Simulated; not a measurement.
# Mg4Ge2N8, r2SCAN: a self-consistent calculation at fixed positions

Program: an electronic-structure code (development build), plane waves with its own PAW datasets. The cell is a known structure type with other elements put in, then strained and with its atoms displaced. It was generated, and needn't be a real material.

## Input

Lengths are in Å, energies in eV and positions fractional. Keys for the starting density, mixing and convergence are left out.

```yaml
crystal:
  lattice:
    - [-0.000487, 4.214379, 4.216751]
    - [4.219307, -0.002956, 4.21922]
    - [4.218555, 4.216096, -0.002204]
  atoms:
    - { symbol: Mg, position: [0.002064, 0.998467, 0.993083] }
    - { symbol: Mg, position: [0.491643, 0.98595, 0.015942] }
    - { symbol: Mg, position: [0.022576, 0.977867, 0.49889] }
    - { symbol: Mg, position: [0.991673, 0.497252, 0.008428] }
    - { symbol: Ge, position: [0.622434, 0.633748, 0.624684] }
    - { symbol: Ge, position: [0.393883, 0.36291, 0.37031] }
    - { symbol: "N", position: [0.757804, 0.755635, 0.246577] }
    - { symbol: "N", position: [0.251738, 0.737428, 0.241924] }
    - { symbol: "N", position: [0.738379, 0.756614, 0.755899] }
    - { symbol: "N", position: [0.747805, 0.255454, 0.248685] }
    - { symbol: "N", position: [0.737833, 0.258115, 0.747208] }
    - { symbol: "N", position: [0.238393, 0.248512, 0.756186] }
    - { symbol: "N", position: [0.25144, 0.751897, 0.746477] }
    - { symbol: "N", position: [0.253946, 0.247782, 0.229611] }
kpoints:
  mp_grid: { grid: [4, 4, 4], shift: [0.0, 0.0, 0.0] }
magnetization:
  spin_polarized: false
scf:
  occupations: { method: fermi_dirac }
  lower_state_search: "off"
hamiltonian:
  pseudopotentials: { kind: paw }
  xc: r2scan
total_charge: -2
basis:
  ecutwfc: 500
```

## Result

- Free energy: -19368.6921 eV per cell, -1383.4780 eV per atom (its zero depends on the PAW datasets)
- Energy extrapolated to zero smearing: -19368.4740 eV per cell
- Valence electrons: 110
- k-points at the start of the run: 36
- Spin: not polarised

Electrons near each atom are the smooth valence density's integral over a sphere (radii in Å: Mg 1.40, Ge 1.40, N 1.02). The spheres may overlap, only waves up to 11 Å⁻¹ are summed, and the values aren't ionic charges.

| Atom | Electrons |
|---|---|
| Mg 1 | 9.93 |
| Mg 2 | 9.97 |
| Mg 3 | 9.81 |
| Mg 4 | 9.93 |
| Ge 5 | 14.61 |
| Ge 6 | 14.49 |
| N 7 | 4.96 |
| N 8 | 4.96 |
| N 9 | 4.97 |
| N 10 | 5.05 |
| N 11 | 4.88 |
| N 12 | 4.89 |
| N 13 | 5.00 |
| N 14 | 4.90 |

Long-wave Fourier components of the smooth valence density, as its integral over the cell times exp(-iG·r), in electrons:

| h k l | d, Å | Re | Im |
|---|---|---|---|
| 0 1 0 | 4.873 | 1.16 | 1.73 |
| 0 0 1 | 4.872 | 1.67 | -1.24 |
| 1 0 0 | 4.870 | -1.12 | -0.44 |
| 1 1 1 | 4.869 | 0.00 | -0.62 |
| 0 1 1 | 4.219 | -1.70 | -0.58 |
| 1 1 0 | 4.219 | 0.15 | -1.61 |
| 1 0 1 | 4.217 | 1.35 | 0.69 |
| 0 1 -1 | 2.984 | 18.9 | -0.96 |
| 1 2 1 | 2.983 | -18.9 | 0.26 |
| 1 0 -1 | 2.983 | 18.9 | -1.16 |
| 1 -1 0 | 2.983 | 18.4 | -3.18 |
| 1 1 2 | 2.982 | -19.0 | 1.25 |
| 2 1 1 | 2.981 | -18.6 | 2.54 |
| 1 2 0 | 2.545 | 25.1 | -0.38 |

This state isn't known to be the ground state.
